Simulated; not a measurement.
# F6HfTe4, a composed functional: a self-consistent calculation at fixed positions

Program: an electronic-structure code (development build), plane waves with its own PAW datasets. The cell is a known structure type with other elements put in, at an estimated volume. It was generated, and needn't be a real material.

## Input

Lengths are in Å, energies in eV and positions fractional. Keys for the starting density, mixing and convergence are left out.

```yaml
crystal:
  lattice:
    - [6.054906, 0.0, 0.0]
    - [0.559757, 6.080132, 0.0]
    - [1.738033, 1.797376, 6.582575]
  atoms:
    - { symbol: F, position: [0.1227, 0.6477, 0.1084] }
    - { symbol: F, position: [0.8773, 0.3523, 0.8916] }
    - { symbol: Hf, position: [0.0, 0.0, 0.0] }
    - { symbol: F, position: [0.2157, 0.0229, 0.6954] }
    - { symbol: F, position: [0.7843, 0.9771, 0.3046] }
    - { symbol: F, position: [0.27, 0.127, 0.0884] }
    - { symbol: F, position: [0.73, 0.873, 0.9116] }
    - { symbol: Te, position: [0.50408, 0.4202, 0.28775] }
    - { symbol: Te, position: [0.49592, 0.5798, 0.71225] }
    - { symbol: Te, position: [0.27738, 0.68076, 0.45809] }
    - { symbol: Te, position: [0.72262, 0.31924, 0.54191] }
kpoints:
  mp_grid: { grid: [3, 3, 3], shift: [0.5, 0.5, 0.0] }
magnetization:
  spin_polarized: false
scf:
  occupations: { method: fermi_dirac }
  lower_state_search: "off"
hamiltonian:
  pseudopotentials: { kind: paw }
  xc: { exchange: r2scan, correlation: pbesol }
basis:
  ecutwfc: 500
```

## Result

- Free energy: -48632.7410 eV per cell, -4421.1583 eV per atom (its zero depends on the PAW datasets)
- Energy extrapolated to zero smearing: -48632.7410 eV per cell
- Valence electrons: 132
- k-points at the start of the run: 14
- Spin: not polarised

Electrons near each atom are the smooth valence density's integral over a sphere (radii in Å: F 0.96, Hf 1.40, Te 1.40). The spheres may overlap, only waves up to 11 Å⁻¹ are summed, and the values aren't ionic charges.

| Atom | Electrons |
|---|---|
| F 1 | 6.71 |
| F 2 | 6.71 |
| Hf 3 | 23.56 |
| F 4 | 6.71 |
| F 5 | 6.71 |
| F 6 | 6.70 |
| F 7 | 6.70 |
| Te 8 | 14.38 |
| Te 9 | 14.38 |
| Te 10 | 14.39 |
| Te 11 | 14.39 |

Long-wave Fourier components of the smooth valence density, as its integral over the cell times exp(-iG·r), in electrons:

| h k l | d, Å | Re | Im |
|---|---|---|---|
| 0 0 1 | 6.583 | 7.16 | 0.00 |
| 1 0 0 | 5.866 | 1.69 | 0.00 |
| 0 1 0 | 5.865 | 2.10 | 0.00 |
| 0 1 1 | 5.096 | 32.3 | 0.00 |
| 1 0 1 | 4.990 | 30.2 | 0.00 |
| 1 1 1 | 4.299 | 13.4 | 0.00 |
| 1 1 0 | 4.201 | 56.0 | 0.00 |
| 1 -1 0 | 4.096 | 21.1 | 0.00 |
| 1 0 -1 | 3.949 | 39.4 | 0.00 |
| 0 1 -1 | 3.899 | 33.0 | 0.00 |
| 1 -1 -1 | 3.513 | 29.7 | 0.00 |
| 1 -1 1 | 3.444 | 23.7 | 0.00 |
| 0 0 2 | 3.291 | 16.5 | 0.00 |
| 0 1 2 | 3.260 | 15.3 | 0.00 |

This state isn't known to be the ground state.
